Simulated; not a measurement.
# Rb2Au2C4, a composed functional: a self-consistent calculation at fixed positions

Program: an electronic-structure code (development build), plane waves with its own PAW datasets. The cell is a known structure type with other elements put in, at an estimated volume. It was generated, and needn't be a real material.

## Input

Lengths are in Å, energies in eV and positions fractional. Keys for the starting density, mixing and convergence are left out.

```yaml
crystal:
  lattice:
    - [4.557358, 0.0, 0.0]
    - [2.278679, -6.146436, 0.0]
    - [0.0, 0.0, -5.956546]
  atoms:
    - { symbol: Rb, position: [0.311, 0.378, 0.75] }
    - { symbol: Rb, position: [0.689, 0.622, 0.25] }
    - { symbol: Au, position: [0.0, 0.0, 0.75] }
    - { symbol: Au, position: [0.0, 0.0, 0.25] }
    - { symbol: C, position: [0.118, 0.764, 0.0] }
    - { symbol: C, position: [0.882, 0.236, 0.5] }
    - { symbol: C, position: [0.882, 0.236, 0.0] }
    - { symbol: C, position: [0.118, 0.764, 0.5] }
kpoints:
  mp_grid: { grid: [4, 3, 3], shift: [0.5, 0.5, 0.5] }
magnetization:
  spin_polarized: false
scf:
  occupations: { method: gaussian, width: 0.0336 }
  lower_state_search: "off"
hamiltonian:
  pseudopotentials: { kind: paw }
  xc: { exchange: r2scan, correlation: pbesol }
basis:
  ecutwfc: 500
```

## Result

- Free energy: -33916.9252 eV per cell, -4239.6157 eV per atom (its zero depends on the PAW datasets)
- Energy extrapolated to zero smearing: -33916.9216 eV per cell
- Valence electrons: 72
- k-points at the start of the run: 12
- Spin: not polarised

Electrons near each atom are the smooth valence density's integral over a sphere (radii in Å: Rb 1.40, Au 1.40, C 1.06). The spheres may overlap, only waves up to 11 Å⁻¹ are summed, and the values aren't ionic charges.

| Atom | Electrons |
|---|---|
| Rb 1 | 7.56 |
| Rb 2 | 7.56 |
| Au 3 | 18.32 |
| Au 4 | 18.32 |
| C 5 | 3.50 |
| C 6 | 3.50 |
| C 7 | 3.50 |
| C 8 | 3.50 |

Long-wave Fourier components of the smooth valence density, as its integral over the cell times exp(-iG·r), in electrons:

| h k l | d, Å | Re | Im |
|---|---|---|---|
| 0 1 0 | 6.146 | 24.0 | 0.00 |
| 0 1 1 | 4.277 | 8.24 | 0.00 |
| 0 1 -1 | 4.277 | -8.24 | 0.00 |
| 1 0 0 | 4.273 | 34.0 | 0.00 |
| 1 1 0 | 4.273 | 34.0 | 0.00 |
| 1 0 1 | 3.472 | 9.16 | 0.00 |
| 1 0 -1 | 3.472 | -9.16 | 0.00 |
| 1 1 1 | 3.472 | -9.16 | 0.00 |
| 1 1 -1 | 3.472 | 9.16 | 0.00 |
| 0 2 0 | 3.073 | 15.1 | 0.00 |
| 1 2 0 | 3.047 | 25.3 | 0.00 |
| 1 -1 0 | 3.047 | 25.3 | 0.00 |
| 0 0 2 | 2.978 | -22.4 | 0.00 |
| 0 2 1 | 2.731 | -7.34 | 0.00 |

This state isn't known to be the ground state.
